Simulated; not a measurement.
# TmNiSb, HSE06: a self-consistent calculation at fixed positions

Program: an electronic-structure code (development build), plane waves with its own PAW datasets. The cell matches entry 1523481 of the Crystallography Open Database, at 1.030 times its volume per atom.

## Input

Lengths are in Å, energies in eV and positions fractional. Keys for the starting density, mixing and convergence are left out.

```yaml
crystal:
  lattice:
    - [0.0, 3.151873, 3.151873]
    - [3.151873, 0.0, 3.151873]
    - [3.151873, 3.151873, 0.0]
  atoms:
    - { symbol: Tm, position: [0.5, 0.5, 0.5] }
    - { symbol: Ni, position: [0.25, 0.25, 0.25] }
    - { symbol: Sb, position: [0.0, 0.0, 0.0] }
kpoints:
  mp_grid: { grid: [3, 3, 3], shift: [0, 0, 0] }
magnetization:
  spin_polarized: false
scf:
  occupations: { method: fermi_dirac, width: 0.0791 }
hamiltonian:
  pseudopotentials: { kind: paw }
  xc: hse06
basis:
  ecutwfc: 420
```

## Result

The hybrid ran on the mesh above. Its free energy and density were then corrected to a 5×5×5 mesh, by adding the change that a PBE run showed between the two meshes.

- Free energy: -25237.9152 eV per cell, -8412.6384 eV per atom (its zero depends on the PAW datasets)
- Valence electrons: 56
- Spin: not polarised

Electrons near each atom are the smooth valence density's integral over a sphere (radii in Å: Tm 1.40, Ni 1.38, Sb 1.40). The spheres may overlap, only waves up to 11 Å⁻¹ are summed, and the values aren't ionic charges.

| Atom | Electrons |
|---|---|
| Tm 1 | 20.86 |
| Ni 2 | 17.86 |
| Sb 3 | 13.36 |

Long-wave Fourier components of the smooth valence density, as its integral over the cell times exp(-iG·r), in electrons:

| h k l | d, Å | Re | Im |
|---|---|---|---|
| 0 0 1 | 3.639 | -7.01 | -14.9 |
| 0 1 0 | 3.639 | -7.01 | -14.9 |
| 1 0 0 | 3.639 | -7.01 | -14.9 |
| 1 1 1 | 3.639 | -7.01 | 14.9 |
| 0 1 1 | 3.152 | 11.3 | 0.00 |
| 1 0 1 | 3.152 | 11.3 | 0.00 |
| 1 1 0 | 3.152 | 11.3 | 0.01 |
| 0 1 -1 | 2.229 | 30.8 | 0.01 |
| 1 0 -1 | 2.229 | 30.8 | 0.01 |
| 1 1 2 | 2.229 | 30.8 | 0.00 |
| 1 2 1 | 2.229 | 30.8 | 0.01 |
| 1 -1 0 | 2.229 | 30.8 | 0.00 |
| 2 1 1 | 2.229 | 30.8 | 0.01 |
| 0 1 2 | 1.901 | -5.49 | 10.0 |

A later search on this cell and these settings reached a state 159 meV per atom lower, so the state above isn't the ground state.
